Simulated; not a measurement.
# KIr3O8, PBE: a self-consistent calculation at fixed positions

Program: an electronic-structure code (development build), plane waves with its own PAW datasets. The cell is a crystal's, with a point defect. It was generated, and needn't be a real material.

## Input

Lengths are in Å, energies in eV and positions fractional. Keys for the starting density, mixing and convergence are left out.

```yaml
crystal:
  lattice:
    - [0.04974, 0.014422, 3.246892]
    - [5.129511, -5.037363, 1.679789]
    - [5.120287, 5.077878, -1.521088]
  atoms:
    - { symbol: K, position: [0.505434, 0.982769, 0.988801] }
    - { symbol: Ir, position: [0.333283, 0.469269, 0.18183] }
    - { symbol: Ir, position: [0.818967, 0.787971, 0.480749] }
    - { symbol: Ir, position: [0.672873, 0.526313, 0.784851] }
    - { symbol: O, position: [0.540888, 0.295782, 0.395188] }
    - { symbol: O, position: [0.815811, 0.623688, 0.303644] }
    - { symbol: O, position: [0.448735, 0.712037, 0.611422] }
    - { symbol: O, position: [0.167508, 0.35603, 0.709217] }
    - { symbol: O, position: [0.830019, 0.017572, 0.636209] }
    - { symbol: O, position: [0.871553, 0.347182, 0.041588] }
    - { symbol: O, position: [0.206791, 0.958977, 0.36699] }
    - { symbol: O, position: [0.177364, 0.659978, 0.954818] }
kpoints:
  mp_grid: { grid: [6, 3, 3], shift: [0.5, 0.0, 0.0] }
magnetization:
  spin_polarized: false
scf:
  occupations: { method: fermi_dirac, width: 0.0791 }
  lower_state_search: "off"
hamiltonian:
  pseudopotentials: { kind: paw }
  xc: pbe
basis:
  ecutwfc: 420
```

## Result

- Free energy: -41866.7784 eV per cell, -3488.8982 eV per atom (its zero depends on the PAW datasets)
- Energy extrapolated to zero smearing: -41866.6543 eV per cell
- Valence electrons: 108
- k-points at the start of the run: 27
- Spin: not polarised

Electrons near each atom are the smooth valence density's integral over a sphere (radii in Å: K 1.40, Ir 1.40, O 0.95). The spheres may overlap, only waves up to 11 Å⁻¹ are summed, and the values aren't ionic charges.

| Atom | Electrons |
|---|---|
| K 1 | 7.80 |
| Ir 2 | 15.94 |
| Ir 3 | 16.73 |
| Ir 4 | 16.14 |
| O 5 | 5.34 |
| O 6 | 5.79 |
| O 7 | 5.89 |
| O 8 | 5.44 |
| O 9 | 5.38 |
| O 10 | 5.56 |
| O 11 | 5.43 |
| O 12 | 5.55 |

Long-wave Fourier components of the smooth valence density, as its integral over the cell times exp(-iG·r), in electrons:

| h k l | d, Å | Re | Im |
|---|---|---|---|
| 0 0 1 | 7.231 | -6.50 | 0.28 |
| 0 1 0 | 7.176 | -24.0 | 15.5 |
| 0 1 1 | 5.123 | -16.2 | -13.6 |
| 0 1 -1 | 5.065 | -10.5 | -13.1 |
| 0 0 2 | 3.616 | 0.17 | 0.54 |
| 0 2 0 | 3.588 | 12.6 | 8.72 |
| 0 1 2 | 3.244 | 17.1 | 14.2 |
| 0 2 1 | 3.229 | 24.2 | -2.09 |
| 0 1 -2 | 3.214 | 28.0 | 6.58 |
| 0 2 -1 | 3.199 | 11.3 | -4.53 |
| 1 1 0 | 3.122 | -2.47 | 4.04 |
| 1 0 0 | 3.099 | -6.73 | 8.08 |
| 1 1 -1 | 3.083 | -9.93 | -5.82 |
| 1 0 -1 | 3.067 | 6.20 | -11.0 |

This state isn't known to be the ground state.
